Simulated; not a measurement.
# Tb3Ag, a composed functional: a self-consistent calculation at fixed positions

Program: an electronic-structure code (development build), plane waves with its own PAW datasets. The cell is a known structure type with other elements put in, at an estimated volume. It was generated, and needn't be a real material.

## Input

Lengths are in Å, energies in eV and positions fractional. Keys for the starting density, mixing and convergence are left out.

```yaml
crystal:
  lattice:
    - [4.919125, 0.0, 0.0]
    - [0.0, 4.919125, 0.0]
    - [0.0, 0.0, 4.640684]
  atoms:
    - { symbol: Tb, position: [0.0, 0.5, 0.5] }
    - { symbol: Tb, position: [0.5, 0.0, 0.5] }
    - { symbol: Ag, position: [0.0, 0.0, 0.0] }
    - { symbol: Tb, position: [0.5, 0.5, 0.0] }
kpoints:
  mp_grid: { grid: [4, 4, 4], shift: [0.0, 0.0, 0.5] }
magnetization:
  spin_polarized: false
scf:
  occupations: { method: fermi_dirac }
  lower_state_search: standard
hamiltonian:
  pseudopotentials: { kind: paw }
  xc: { exchange: r2scan, correlation: pbe }
basis:
  ecutwfc: 500
```

## Result

- Free energy: -37453.3151 eV per cell, -9363.3288 eV per atom (its zero depends on the PAW datasets)
- Energy extrapolated to zero smearing: -37453.0887 eV per cell
- Valence electrons: 76
- k-points at the start of the run: 32 (the crystal's symmetry wasn't imposed)
- Spin: not polarised

Electrons near each atom are the smooth valence density's integral over a sphere (radii in Å: Tb 1.40, Ag 1.40). The spheres may overlap, only waves up to 11 Å⁻¹ are summed, and the values aren't ionic charges.

| Atom | Electrons |
|---|---|
| Tb 1 | 16.79 |
| Tb 2 | 16.79 |
| Ag 3 | 18.04 |
| Tb 4 | 16.82 |

Long-wave Fourier components of the smooth valence density, as its integral over the cell times exp(-iG·r), in electrons:

| h k l | d, Å | Re | Im |
|---|---|---|---|
| 0 1 0 | 4.919 | 0.91 | 0.00 |
| 1 0 0 | 4.919 | 0.91 | 0.00 |
| 0 0 1 | 4.641 | 1.00 | 0.00 |
| 1 1 0 | 3.478 | 1.25 | 0.00 |
| 1 -1 0 | 3.478 | 1.19 | 0.00 |
| 0 1 1 | 3.376 | 1.27 | 0.00 |
| 0 1 -1 | 3.376 | 1.25 | 0.00 |
| 1 0 1 | 3.376 | 1.27 | 0.00 |
| 1 0 -1 | 3.376 | 1.25 | 0.00 |
| 1 1 1 | 2.783 | 44.4 | 0.00 |
| 1 1 -1 | 2.783 | 44.4 | 0.00 |
| 1 -1 1 | 2.783 | 44.4 | 0.00 |
| 1 -1 -1 | 2.783 | 44.4 | 0.00 |
| 0 2 0 | 2.460 | 39.9 | 0.00 |

This state isn't known to be the ground state.
